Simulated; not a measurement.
# S8La4Cd2, r2SCAN: a self-consistent calculation at fixed positions

Program: an electronic-structure code (development build), plane waves with its own PAW datasets. The cell is a known structure type with other elements put in, then strained and with its atoms displaced. It was generated, and needn't be a real material.

## Input

Lengths are in Å, energies in eV and positions fractional. Keys for the starting density, mixing and convergence are left out.

```yaml
crystal:
  lattice:
    - [0.192022, 5.760967, 5.928939]
    - [6.239004, 0.143451, 5.977511]
    - [6.077213, 5.647747, 0.305242]
  atoms:
    - { symbol: S, position: [0.365281, 0.382111, 0.378716] }
    - { symbol: S, position: [0.369671, 0.884992, 0.876918] }
    - { symbol: S, position: [0.368494, 0.379636, 0.884098] }
    - { symbol: S, position: [0.857085, 0.388276, 0.869065] }
    - { symbol: S, position: [0.859937, 0.396326, 0.380757] }
    - { symbol: S, position: [0.860733, 0.880096, 0.866294] }
    - { symbol: S, position: [0.407529, 0.877126, 0.354207] }
    - { symbol: S, position: [0.86616, 0.867644, 0.392194] }
    - { symbol: La, position: [0.627927, 0.603397, 0.664221] }
    - { symbol: La, position: [0.1044, 0.626794, 0.625713] }
    - { symbol: La, position: [0.639967, 0.610298, 0.136571] }
    - { symbol: La, position: [0.609172, 0.138535, 0.620854] }
    - { symbol: Cd, position: [0.010689, 0.995388, 0.006952] }
    - { symbol: Cd, position: [0.246874, 0.248471, 0.261195] }
kpoints:
  mp_grid: { grid: [3, 3, 3], shift: [0.0, 0.5, 0.5] }
magnetization:
  spin_polarized: false
scf:
  occupations: { method: fermi_dirac }
  lower_state_search: "off"
hamiltonian:
  pseudopotentials: { kind: paw }
  xc: r2scan
basis:
  ecutwfc: 500
```

## Result

- Free energy: -48866.5526 eV per cell, -3490.4680 eV per atom (its zero depends on the PAW datasets)
- Energy extrapolated to zero smearing: -48866.5524 eV per cell
- Valence electrons: 132
- k-points at the start of the run: 14
- Spin: not polarised

Electrons near each atom are the smooth valence density's integral over a sphere (radii in Å: S 1.32, La 1.40, Cd 1.40). The spheres may overlap, only waves up to 11 Å⁻¹ are summed, and the values aren't ionic charges.

| Atom | Electrons |
|---|---|
| S 1 | 5.41 |
| S 2 | 5.42 |
| S 3 | 5.41 |
| S 4 | 5.54 |
| S 5 | 5.44 |
| S 6 | 5.36 |
| S 7 | 5.32 |
| S 8 | 5.44 |
| La 9 | 8.26 |
| La 10 | 8.16 |
| La 11 | 8.20 |
| La 12 | 8.16 |
| Cd 13 | 18.64 |
| Cd 14 | 18.68 |

Long-wave Fourier components of the smooth valence density, as the integral over the cell of the density times exp(-iG·r), in electrons:

| h k l | d, Å | Re | Im |
|---|---|---|---|
| 1 1 1 | 6.968 | 8.31 | 3.69 |
| 0 1 0 | 6.733 | 3.71 | -6.41 |
| 1 0 0 | 6.684 | 5.60 | -4.91 |
| 0 0 1 | 6.501 | 5.70 | -5.91 |
| 0 1 1 | 6.054 | 0.40 | 0.81 |
| 1 1 0 | 5.789 | -2.40 | -1.13 |
| 1 0 1 | 5.628 | -2.08 | -1.00 |
| 1 2 1 | 4.314 | 31.8 | -1.44 |
| 1 1 2 | 4.129 | 31.7 | 0.76 |
| 2 1 1 | 4.129 | 31.3 | -4.81 |
| 1 -1 0 | 4.116 | 31.6 | -5.56 |
| 1 0 -1 | 4.065 | 31.0 | -0.16 |
| 0 1 -1 | 3.948 | 30.7 | 3.53 |
| 1 2 2 | 3.692 | 19.8 | -25.9 |

This state isn't known to be the ground state.
